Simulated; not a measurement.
# K5F5, PBE: a self-consistent calculation at fixed positions

Program: an electronic-structure code (development build), plane waves with its own PAW datasets. The cell is a slab in vacuum. It was generated, and needn't be a real material.

## Input

Lengths are in Å, energies in eV and positions fractional. Keys for the starting density, mixing and convergence are left out.

```yaml
crystal:
  lattice:
    - [3.756776, 0.0, 0.0]
    - [-1.97766, 3.191815, 0.0]
    - [0.0, 0.0, 33.10586251]
  atoms:
    - { symbol: K, position: [0.263268, 0.78279, 0.33008411] }
    - { symbol: K, position: [0.611456, 0.483124, 0.42880712] }
    - { symbol: K, position: [0.990162, 0.231484, 0.52621935] }
    - { symbol: K, position: [0.332755, 0.941347, 0.61956057] }
    - { symbol: K, position: [0.68476, 0.627832, 0.71632236] }
    - { symbol: F, position: [0.616973, 0.456835, 0.28367764] }
    - { symbol: F, position: [0.965355, 0.146683, 0.38175847] }
    - { symbol: F, position: [0.300689, 0.872547, 0.47995321] }
    - { symbol: F, position: [0.646164, 0.58383, 0.57303194] }
    - { symbol: F, position: [0.967632, 0.265051, 0.66913421] }
kpoints:
  mp_grid: { grid: [6, 6, 1], shift: [0.5, 0.5, 0.0] }
magnetization:
  spin_polarized: false
scf:
  occupations: { method: fermi_dirac }
hamiltonian:
  pseudopotentials: { kind: paw }
  xc: pbe
basis:
  ecutwfc: 420
```

## Result

- Free energy: -11740.6467 eV per cell, -1174.0647 eV per atom (its zero depends on the PAW datasets)
- Energy extrapolated to zero smearing: -11740.5673 eV per cell
- Valence electrons: 80
- k-points at the start of the run: 18
- Spin: not polarised

Electrons near each atom are the smooth valence density's integral over a sphere (radii in Å: K 1.40, F 0.96). The spheres may overlap, only waves up to 11 Å⁻¹ are summed, and the values aren't ionic charges.

| Atom | Electrons |
|---|---|
| K 1 | 7.86 |
| K 2 | 7.87 |
| K 3 | 7.89 |
| K 4 | 7.88 |
| K 5 | 7.85 |
| F 6 | 6.52 |
| F 7 | 6.68 |
| F 8 | 6.69 |
| F 9 | 6.69 |
| F 10 | 6.69 |

Long-wave Fourier components of the smooth valence density, as its integral over the cell times exp(-iG·r), in electrons:

| h k l | d, Å | Re | Im |
|---|---|---|---|
| 0 0 1 | 33.106 | -52.8 | 1.25 |
| 0 0 2 | 16.553 | 3.27 | -0.87 |
| 0 0 3 | 11.035 | 16.8 | 0.17 |
| 0 0 4 | 8.277 | -2.53 | -0.52 |
| 0 0 5 | 6.621 | -10.3 | 0.91 |
| 0 0 6 | 5.518 | 2.73 | -0.54 |
| 0 0 7 | 4.729 | 7.75 | 0.34 |
| 0 0 8 | 4.138 | -3.50 | -0.71 |
| 0 0 9 | 3.678 | -6.24 | 0.37 |
| 0 0 10 | 3.311 | 5.59 | 1.20 |
| 1 -1 0 | 3.281 | 3.44 | -3.23 |
| 1 -1 1 | 3.265 | -4.62 | 2.47 |
| 1 -1 -1 | 3.265 | 4.03 | -1.80 |
| 1 -1 2 | 3.219 | -1.37 | 2.55 |

This state isn't known to be the ground state.
